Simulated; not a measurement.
# Ni4Sb3PS4, a composed functional: a self-consistent calculation at fixed positions

Program: an electronic-structure code (development build), plane waves with its own PAW datasets. The cell is a crystal's, with a point defect. It was generated, and needn't be a real material.

## Input

Lengths are in Å, energies in eV and positions fractional. Keys for the starting density, mixing and convergence are left out.

```yaml
crystal:
  lattice:
    - [5.911591, 0.056718, 0.018594]
    - [0.056718, 5.925992, 0.16198]
    - [0.018594, 0.16198, 5.907601]
  atoms:
    - { symbol: Ni, position: [0.937246, 0.955343, 0.998718] }
    - { symbol: Ni, position: [0.534376, 0.044767, 0.471089] }
    - { symbol: Ni, position: [0.474603, 0.478772, 0.005302] }
    - { symbol: Ni, position: [0.047942, 0.530109, 0.531557] }
    - { symbol: Sb, position: [0.609237, 0.653915, 0.623657] }
    - { symbol: P, position: [0.856613, 0.345149, 0.143918] }
    - { symbol: Sb, position: [0.092635, 0.869125, 0.380041] }
    - { symbol: Sb, position: [0.388401, 0.108567, 0.879163] }
    - { symbol: S, position: [0.370019, 0.381236, 0.352074] }
    - { symbol: S, position: [0.164093, 0.572805, 0.883148] }
    - { symbol: S, position: [0.893725, 0.074162, 0.584105] }
    - { symbol: S, position: [0.61209, 0.908754, 0.094627] }
kpoints:
  mp_grid: { grid: [3, 3, 3], shift: [0.0, 0.5, 0.0] }
magnetization:
  spin_polarized: false
scf:
  occupations: { method: gaussian, width: 0.1963 }
  lower_state_search: "off"
hamiltonian:
  pseudopotentials: { kind: paw }
  xc: { exchange: rpbe, correlation: pbe }
basis:
  ecutwfc: 420
```

## Result

- Free energy: -47237.0900 eV per cell, -3936.4242 eV per atom (its zero depends on the PAW datasets)
- Energy extrapolated to zero smearing: -47237.0309 eV per cell
- Valence electrons: 146
- k-points at the start of the run: 14
- Spin: not polarised

Electrons near each atom are the smooth valence density's integral over a sphere (radii in Å: Ni 1.38, Sb 1.40, P 1.39, S 1.32). The spheres may overlap, only waves up to 11 Å⁻¹ are summed, and the values aren't ionic charges.

| Atom | Electrons |
|---|---|
| Ni 1 | 17.89 |
| Ni 2 | 17.93 |
| Ni 3 | 18.26 |
| Ni 4 | 17.98 |
| Sb 5 | 13.07 |
| P 6 | 4.11 |
| Sb 7 | 13.64 |
| Sb 8 | 13.38 |
| S 9 | 5.44 |
| S 10 | 5.52 |
| S 11 | 5.71 |
| S 12 | 5.85 |

Long-wave Fourier components of the smooth valence density, as its integral over the cell times exp(-iG·r), in electrons:

| h k l | d, Å | Re | Im |
|---|---|---|---|
| 0 1 0 | 5.918 | 8.78 | 8.82 |
| 1 0 0 | 5.911 | -8.64 | -3.35 |
| 0 0 1 | 5.901 | -5.66 | 4.90 |
| 0 1 1 | 4.298 | 2.27 | -16.9 |
| 1 1 0 | 4.222 | -1.04 | 26.5 |
| 1 0 1 | 4.188 | -9.12 | -7.01 |
| 1 0 -1 | 4.165 | -7.41 | 6.22 |
| 1 -1 0 | 4.143 | 8.58 | -6.00 |
| 0 1 -1 | 4.069 | 3.28 | -1.67 |
| 1 1 1 | 3.506 | 38.8 | -8.12 |
| 1 -1 -1 | 3.447 | 43.6 | -1.41 |
| 1 1 -1 | 3.366 | 24.3 | 15.4 |
| 1 -1 1 | 3.337 | 37.6 | 2.96 |
| 0 2 0 | 2.959 | 50.2 | -7.14 |

This state isn't known to be the ground state.
